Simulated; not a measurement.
# Gd2Ir3, PBE: a self-consistent calculation at fixed positions

Program: an electronic-structure code (development build), plane waves with its own PAW datasets. The cell is a crystal's, with a point defect. It was generated, and needn't be a real material.

## Input

Lengths are in Å, energies in eV and positions fractional. Keys for the starting density, mixing and convergence are left out.

```yaml
crystal:
  lattice:
    - [0.011716, 3.863194, 3.86413]
    - [3.914269, -0.007764, 3.88361]
    - [3.910466, 3.878871, -0.003961]
  atoms:
    - { symbol: Gd, position: [0.998401, 0.000924, 0.006022] }
    - { symbol: Gd, position: [0.24227, 0.243595, 0.255498] }
    - { symbol: Ir, position: [0.628824, 0.62261, 0.621772] }
    - { symbol: Ir, position: [0.118661, 0.630499, 0.630383] }
    - { symbol: Ir, position: [0.626181, 0.633366, 0.121022] }
kpoints:
  mp_grid: { grid: [4, 4, 4], shift: [0.0, 0.5, 0.0] }
magnetization:
  spin_polarized: false
scf:
  occupations: { method: fermi_dirac }
  lower_state_search: "off"
hamiltonian:
  pseudopotentials: { kind: paw }
  xc: pbe
basis:
  ecutwfc: 420
```

## Result

- Free energy: -54457.9115 eV per cell, -10891.5823 eV per atom (its zero depends on the PAW datasets)
- Energy extrapolated to zero smearing: -54457.0361 eV per cell
- Valence electrons: 87
- k-points at the start of the run: 32
- Spin: not polarised

Electrons near each atom are the smooth valence density's integral over a sphere (radii in Å: Gd 1.40, Ir 1.40). The spheres may overlap, only waves up to 11 Å⁻¹ are summed, and the values aren't ionic charges.

| Atom | Electrons |
|---|---|
| Gd 1 | 15.84 |
| Gd 2 | 15.84 |
| Ir 3 | 15.80 |
| Ir 4 | 15.81 |
| Ir 5 | 15.81 |

Long-wave Fourier components of the smooth valence density, as its integral over the cell times exp(-iG·r), in electrons:

| h k l | d, Å | Re | Im |
|---|---|---|---|
| 0 1 0 | 4.499 | -13.2 | 15.1 |
| 0 0 1 | 4.493 | 4.15 | -4.43 |
| 1 1 1 | 4.487 | 2.81 | 4.50 |
| 1 0 0 | 4.469 | 5.58 | -3.43 |
| 0 1 1 | 3.906 | -0.07 | -12.8 |
| 1 1 0 | 3.876 | -0.86 | -13.2 |
| 1 0 1 | 3.875 | -0.34 | 11.6 |
| 1 2 1 | 2.757 | 28.3 | -1.05 |
| 1 1 2 | 2.754 | 10.4 | -1.27 |
| 0 1 -1 | 2.749 | 28.3 | 1.68 |
| 1 -1 0 | 2.748 | 28.3 | -0.40 |
| 1 0 -1 | 2.746 | 10.4 | 0.50 |
| 2 1 1 | 2.732 | 10.3 | 0.41 |
| 1 2 2 | 2.355 | 14.5 | -13.8 |

This state isn't known to be the ground state.
